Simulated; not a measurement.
# Tl3Er3Mg3, r2SCAN: a self-consistent calculation at fixed positions

Program: an electronic-structure code (development build), plane waves with its own PAW datasets. The cell is a known structure type with other elements put in, at an estimated volume. It was generated, and needn't be a real material.

## Input

Lengths are in Å, energies in eV and positions fractional. Keys for the starting density, mixing and convergence are left out.

```yaml
crystal:
  lattice:
    - [3.74765364, 6.49112583, 0.0]
    - [-3.74765364, 6.49112583, 0.0]
    - [0.0, 0.0, 4.5925611]
  atoms:
    - { symbol: Tl, position: [0.3333, 0.3334, 0.5] }
    - { symbol: Tl, position: [0.6667, 0.6666, 0.5] }
    - { symbol: Er, position: [0.5712, 0.4288, 0.0] }
    - { symbol: Er, position: [0.4288, 0.0, 0.0] }
    - { symbol: Er, position: [0.0, 0.5712, 0.0] }
    - { symbol: Tl, position: [0.0, 0.0, 0.0] }
    - { symbol: Mg, position: [0.2442, 0.7558, 0.5] }
    - { symbol: Mg, position: [0.7558, 0.0, 0.5] }
    - { symbol: Mg, position: [0.0, 0.2442, 0.5] }
kpoints:
  mp_grid: { grid: [3, 3, 4], shift: [0.0, 0.0, 0.0] }
magnetization:
  spin_polarized: false
scf:
  occupations: { method: fermi_dirac }
hamiltonian:
  pseudopotentials: { kind: paw }
  xc: r2scan
basis:
  ecutwfc: 500
```

## Result

- Free energy: -76448.6461 eV per cell, -8494.2940 eV per atom (its zero depends on the PAW datasets)
- Energy extrapolated to zero smearing: -76448.0391 eV per cell
- Valence electrons: 135
- k-points at the start of the run: 19 (the crystal's symmetry wasn't imposed)
- Spin: not polarised

Electrons near each atom are the smooth valence density's integral over a sphere (radii in Å: Tl 1.40, Er 1.40, Mg 1.40). The spheres may overlap, only waves up to 11 Å⁻¹ are summed, and the values aren't ionic charges.

| Atom | Electrons |
|---|---|
| Tl 1 | 11.56 |
| Tl 2 | 11.56 |
| Er 3 | 19.92 |
| Er 4 | 19.92 |
| Er 5 | 19.92 |
| Tl 6 | 11.54 |
| Mg 7 | 8.97 |
| Mg 8 | 8.97 |
| Mg 9 | 8.97 |

Long-wave Fourier components of the smooth valence density, as its integral over the cell times exp(-iG·r), in electrons:

| h k l | d, Å | Re | Im |
|---|---|---|---|
| 0 1 0 | 6.491 | -6.14 | 0.00 |
| 1 0 0 | 6.491 | -6.14 | 0.00 |
| 1 1 0 | 6.491 | -6.14 | 0.00 |
| 0 0 1 | 4.593 | 18.9 | 0.00 |
| 0 1 1 | 3.749 | -4.40 | 0.00 |
| 0 1 -1 | 3.749 | -4.40 | 0.00 |
| 1 0 1 | 3.749 | -4.41 | 0.00 |
| 1 0 -1 | 3.749 | -4.41 | 0.00 |
| 1 1 1 | 3.749 | -4.41 | 0.00 |
| 1 1 -1 | 3.749 | -4.41 | 0.00 |
| 1 -1 0 | 3.748 | -0.77 | -12.1 |
| 1 2 0 | 3.748 | -0.77 | -12.1 |
| 2 1 0 | 3.748 | -0.77 | 12.1 |
| 0 2 0 | 3.246 | 27.0 | 0.00 |

This state isn't known to be the ground state.
